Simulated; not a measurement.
# CuO2Ca2Cl2, r2SCAN +U: a self-consistent calculation at fixed positions

Program: an electronic-structure code (development build), plane waves with its own PAW datasets. The cell matches entry 2002174 of the Crystallography Open Database, at 1.048 times its volume per atom.

## Input

Lengths are in Å, energies in eV and positions fractional. Keys for the starting density, mixing and convergence are left out.

```yaml
crystal:
  lattice:
    - [-1.96327575, 1.96327575, 7.60477349]
    - [1.96327575, -1.96327575, 7.60477349]
    - [1.96327575, 1.96327575, -7.60477349]
  atoms:
    - { symbol: Cu, position: [0.0, 0.0, 0.0] }
    - { symbol: O, position: [0.5, 0.0, 0.5] }
    - { symbol: O, position: [0.0, 0.5, 0.5] }
    - { symbol: Ca, position: [0.3957, 0.3957, 0.0] }
    - { symbol: Ca, position: [0.6043, 0.6043, 0.0] }
    - { symbol: Cl, position: [0.1826, 0.1826, 0.0] }
    - { symbol: Cl, position: [0.8174, 0.8174, 0.0] }
kpoints:
  mp_grid: { grid: [5, 5, 6], shift: [0.5, 0.5, 0.5] }
magnetization:
  spin_polarized: true
scf:
  occupations: { method: fermi_dirac, width: 0.052 }
hamiltonian:
  pseudopotentials: { kind: paw }
  xc: r2scan
  hubbard:
    projectors: all-electron-ortho-atomic
    sites: [{ species: Cu, l: d, u_eff: 6.79 }]
basis:
  ecutwfc: 500
```

## Result

- Free energy: -13588.6446 eV per cell, -1941.2349 eV per atom (its zero depends on the PAW datasets)
- Energy extrapolated to zero smearing: -13588.6446 eV per cell
- Valence electrons: 65
- k-points at the start of the run: 45
- Spin: collinear
- Total spin moment of the cell: about 1.0 μB

Electrons near each atom are the smooth valence density's integral over a sphere (radii in Å: Cu 1.40, O 0.95, Ca 1.40, Cl 1.28). The spheres may overlap, only waves up to 11 Å⁻¹ are summed, and the values aren't ionic charges. The spin moments are the program's own, from other spheres that don't overlap.

| Atom | Electrons | Spin moment, μB |
|---|---|---|
| Cu 1 | 18.98 | 0.76 |
| O 2 | 5.73 | 0.11 |
| O 3 | 5.73 | 0.11 |
| Ca 4 | 8.40 | 0.00 |
| Ca 5 | 8.40 | 0.00 |
| Cl 6 | 6.25 | 0.00 |
| Cl 7 | 6.25 | 0.00 |

Eigenvalues of the Hubbard occupation matrices (spin up; spin down):

- Cu 1 3d: 0.99 0.99 1.00 1.00 1.00; 0.28 0.99 1.00 1.00 1.00

Long-wave Fourier components of the smooth valence density, as its integral over the cell times exp(-iG·r), in electrons:

| h k l | d, Å | Re | Im |
|---|---|---|---|
| 1 1 -1 | 7.605 | 25.8 | 0.00 |
| 2 2 -2 | 3.802 | 13.5 | 0.00 |
| 0 1 0 | 3.802 | 9.04 | 0.00 |
| 0 1 -1 | 3.802 | 9.04 | 0.00 |
| 1 0 0 | 3.802 | 9.04 | 0.00 |
| 1 0 -1 | 3.802 | 9.04 | 0.00 |
| 1 2 -2 | 3.104 | 11.9 | 0.00 |
| 1 2 -1 | 3.104 | 11.9 | 0.00 |
| 2 1 -1 | 3.104 | 11.9 | 0.00 |
| 2 1 -2 | 3.104 | 11.9 | 0.00 |
| 0 0 1 | 2.776 | 22.0 | 0.00 |
| 1 -1 0 | 2.776 | 22.0 | 0.00 |
| 0 2 -1 | 2.608 | 4.12 | 0.00 |
| 1 1 0 | 2.608 | 4.12 | 0.00 |

This state isn't known to be the ground state.
